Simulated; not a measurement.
# CsIO3, r2SCAN with spin-orbit coupling: a self-consistent calculation at fixed positions

Program: an electronic-structure code (development build), plane waves with its own PAW datasets. The cell matches entry 1010900 of the Crystallography Open Database, at 1.040 times its volume per atom.

## Input

Lengths are in Å, energies in eV and positions fractional. Keys for the starting density, mixing and convergence are left out.

```yaml
crystal:
  lattice:
    - [4.72375, 0.0, 0.0]
    - [0.0, 4.72375, 0.0]
    - [0.0, 0.0, 4.72375]
  atoms:
    - { symbol: Cs, position: [0.0, 0.0, 0.0] }
    - { symbol: I, position: [0.5, 0.5, 0.5] }
    - { symbol: O, position: [0.0, 0.0, 0.5] }
    - { symbol: O, position: [0.5, 0.0, 0.0] }
    - { symbol: O, position: [0.0, 0.5, 0.0] }
kpoints:
  mp_grid: { grid: [4, 4, 4], shift: [0.5, 0.5, 0.5] }
magnetization:
  noncollinear: true
  spin_orbit: true
scf:
  occupations: { method: fermi_dirac }
hamiltonian:
  pseudopotentials: { kind: paw_fr }
  xc: r2scan
basis:
  ecutwfc: 500
```

## Result

- Free energy: -14881.6788 eV per cell, -2976.3358 eV per atom (its zero depends on the PAW datasets)
- Energy extrapolated to zero smearing: -14881.5872 eV per cell
- Valence electrons: 44
- k-points at the start of the run: 4
- Spin: spinor wavefunctions, with every site's spin moment under 0.01 μB

Electrons near each atom are the smooth valence density's integral over a sphere (radii in Å: Cs 1.40, I 1.40, O 0.95). The spheres may overlap, only waves up to 11 Å⁻¹ are summed, and the values aren't ionic charges.

| Atom | Electrons |
|---|---|
| Cs 1 | 6.67 |
| I 2 | 14.68 |
| O 3 | 5.36 |
| O 4 | 5.36 |
| O 5 | 5.36 |

Long-wave Fourier components of the smooth valence density, as its integral over the cell times exp(-iG·r), in electrons:

| h k l | d, Å | Re | Im |
|---|---|---|---|
| 0 0 1 | 4.724 | -2.48 | 0.00 |
| 0 1 0 | 4.724 | -2.48 | 0.00 |
| 1 0 0 | 4.724 | -2.48 | 0.00 |
| 0 1 1 | 3.340 | 9.59 | 0.00 |
| 0 1 -1 | 3.340 | 9.59 | 0.00 |
| 1 0 1 | 3.340 | 9.59 | 0.00 |
| 1 0 -1 | 3.340 | 9.59 | 0.00 |
| 1 1 0 | 3.340 | 9.59 | 0.00 |
| 1 -1 0 | 3.340 | 9.59 | 0.00 |
| 1 1 1 | 2.727 | -19.2 | 0.00 |
| 1 1 -1 | 2.727 | -19.2 | 0.00 |
| 1 -1 1 | 2.727 | -19.2 | 0.00 |
| 1 -1 -1 | 2.727 | -19.2 | 0.00 |
| 0 0 2 | 2.362 | 20.1 | 0.00 |

A later search on this cell and these settings reached a state 31 meV per atom lower, so the state above isn't the ground state.
